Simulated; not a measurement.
# Li2N2B2, a composed functional: a self-consistent calculation at fixed positions

Program: an electronic-structure code (development build), plane waves with its own PAW datasets. The cell is a known structure type with other elements put in, at an estimated volume. It was generated, and needn't be a real material.

## Input

Lengths are in Å, energies in eV and positions fractional. Keys for the starting density, mixing and convergence are left out.

```yaml
crystal:
  lattice:
    - [3.215769, 0.0, 0.0]
    - [0.0, 2.797781, 0.0]
    - [0.0, 0.0, 6.79796]
  atoms:
    - { symbol: Li, position: [0.0, 0.5, 0.095] }
    - { symbol: Li, position: [0.5, 0.0, 0.905] }
    - { symbol: "N", position: [0.0, 0.0, 0.965] }
    - { symbol: "N", position: [0.5, 0.5, 0.035] }
    - { symbol: B, position: [0.0, 0.0, 0.35] }
    - { symbol: B, position: [0.5, 0.5, 0.65] }
kpoints:
  mp_grid: { grid: [4, 4, 2], shift: [0, 0, 0] }
magnetization:
  spin_polarized: false
scf:
  occupations: { method: cold, width: 0.1495 }
hamiltonian:
  pseudopotentials: { kind: paw }
  xc:
    exchange: pbe
    correlation: pbe
    exx: [{ coeff: 0.218, omega: 0.893 }, { coeff: 0.042 }]
basis:
  ecutwfc: 420
```

## Result

The hybrid ran on the mesh above. Its free energy and density were then corrected to a 6×6×3 mesh, by adding the change that a PBE run showed between the two meshes.

- Free energy: -1473.1848 eV per cell, -245.5308 eV per atom (its zero depends on the PAW datasets)
- Valence electrons: 22
- k-points at the start of the run: 18
- Spin: not polarised

Electrons near each atom are the smooth valence density's integral over a sphere (radii in Å: Li 1.40, N 1.02, B 1.15). The spheres may overlap, only waves up to 11 Å⁻¹ are summed, and the values aren't ionic charges.

| Atom | Electrons |
|---|---|
| Li 1 | 6.71 |
| Li 2 | 6.71 |
| N 3 | 4.66 |
| N 4 | 4.66 |
| B 5 | 1.94 |
| B 6 | 1.94 |

Long-wave Fourier components of the smooth valence density, as its integral over the cell times exp(-iG·r), in electrons:

| h k l | d, Å | Re | Im |
|---|---|---|---|
| 0 0 1 | 6.798 | 10.6 | 0.00 |
| 0 0 2 | 3.399 | 7.26 | 0.00 |
| 1 0 1 | 2.907 | 0.00 | -2.43 |
| 1 0 -1 | 2.907 | 0.00 | 2.43 |
| 0 1 1 | 2.587 | 0.00 | 2.01 |
| 0 1 -1 | 2.587 | 0.00 | -2.01 |
| 1 0 2 | 2.336 | 0.00 | 0.30 |
| 1 0 -2 | 2.336 | 0.00 | -0.30 |
| 0 0 3 | 2.266 | 4.16 | 0.00 |
| 0 1 2 | 2.160 | 0.00 | 5.67 |
| 0 1 -2 | 2.160 | 0.00 | -5.67 |
| 1 1 0 | 2.111 | 2.20 | 0.00 |
| 1 -1 0 | 2.111 | 2.20 | 0.00 |
| 1 1 1 | 2.016 | 1.13 | 0.00 |

This state isn't known to be the ground state.
